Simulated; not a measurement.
# Sb4Yb4Pd4, a composed functional: a self-consistent calculation at fixed positions

Program: an electronic-structure code (development build), plane waves with its own PAW datasets. The cell matches entry 7222616 of the Crystallography Open Database, at 1.007 times its volume per atom.

## Input

Lengths are in Å, energies in eV and positions fractional. Keys for the starting density, mixing and convergence are left out.

```yaml
crystal:
  lattice:
    - [7.2720153, 0.0, 0.0]
    - [0.0, 4.59311551, 0.0]
    - [0.0, 0.0, 7.87133519]
  atoms:
    - { symbol: Sb, position: [0.2923, 0.25, 0.4059] }
    - { symbol: Sb, position: [0.2077, 0.75, 0.9059] }
    - { symbol: Sb, position: [0.7923, 0.25, 0.0941] }
    - { symbol: Sb, position: [0.7077, 0.75, 0.5941] }
    - { symbol: Yb, position: [0.9969, 0.25, 0.7067] }
    - { symbol: Yb, position: [0.5031, 0.75, 0.2067] }
    - { symbol: Yb, position: [0.4969, 0.25, 0.7933] }
    - { symbol: Yb, position: [0.0031, 0.75, 0.2933] }
    - { symbol: Pd, position: [0.1859, 0.25, 0.0785] }
    - { symbol: Pd, position: [0.3141, 0.75, 0.5785] }
    - { symbol: Pd, position: [0.6859, 0.25, 0.4215] }
    - { symbol: Pd, position: [0.8141, 0.75, 0.9215] }
kpoints:
  mp_grid: { grid: [3, 4, 3], shift: [0.5, 0.5, 0.5] }
magnetization:
  spin_polarized: false
scf:
  occupations: { method: fermi_dirac }
hamiltonian:
  pseudopotentials: { kind: paw }
  xc: { exchange: { pbe: 0.63, slater: 0.37 }, correlation: pbesol }
basis:
  ecutwfc: 420
```

## Result

- Free energy: -108110.1799 eV per cell, -9009.1817 eV per atom (its zero depends on the PAW datasets)
- Energy extrapolated to zero smearing: -108109.9092 eV per cell
- Valence electrons: 228
- k-points at the start of the run: 8
- Spin: not polarised

Electrons near each atom are the smooth valence density's integral over a sphere (radii in Å: Sb 1.40, Yb 1.40, Pd 1.40). The spheres may overlap, only waves up to 11 Å⁻¹ are summed, and the values aren't ionic charges.

| Atom | Electrons |
|---|---|
| Sb 1 | 13.30 |
| Sb 2 | 13.30 |
| Sb 3 | 13.30 |
| Sb 4 | 13.30 |
| Yb 5 | 22.03 |
| Yb 6 | 22.03 |
| Yb 7 | 22.03 |
| Yb 8 | 22.03 |
| Pd 9 | 17.40 |
| Pd 10 | 17.40 |
| Pd 11 | 17.40 |
| Pd 12 | 17.40 |

Long-wave Fourier components of the smooth valence density, as its integral over the cell times exp(-iG·r), in electrons:

| h k l | d, Å | Re | Im |
|---|---|---|---|
| 1 0 1 | 5.341 | 9.96 | 0.00 |
| 1 0 -1 | 5.341 | 9.96 | 0.00 |
| 0 1 1 | 3.967 | 22.1 | 0.00 |
| 0 1 -1 | 3.967 | -22.1 | 0.00 |
| 0 0 2 | 3.936 | -17.4 | 0.00 |
| 2 0 0 | 3.636 | 0.38 | 0.00 |
| 1 1 1 | 3.483 | -10.5 | 0.00 |
| 1 1 -1 | 3.483 | -10.5 | 0.00 |
| 1 -1 1 | 3.483 | 10.5 | 0.00 |
| 1 -1 -1 | 3.483 | 10.5 | 0.00 |
| 1 0 2 | 3.461 | -3.47 | 0.00 |
| 1 0 -2 | 3.461 | 3.47 | 0.00 |
| 2 0 1 | 3.301 | -8.82 | 0.00 |
| 2 0 -1 | 3.301 | 8.82 | 0.00 |

This state isn't known to be the ground state.
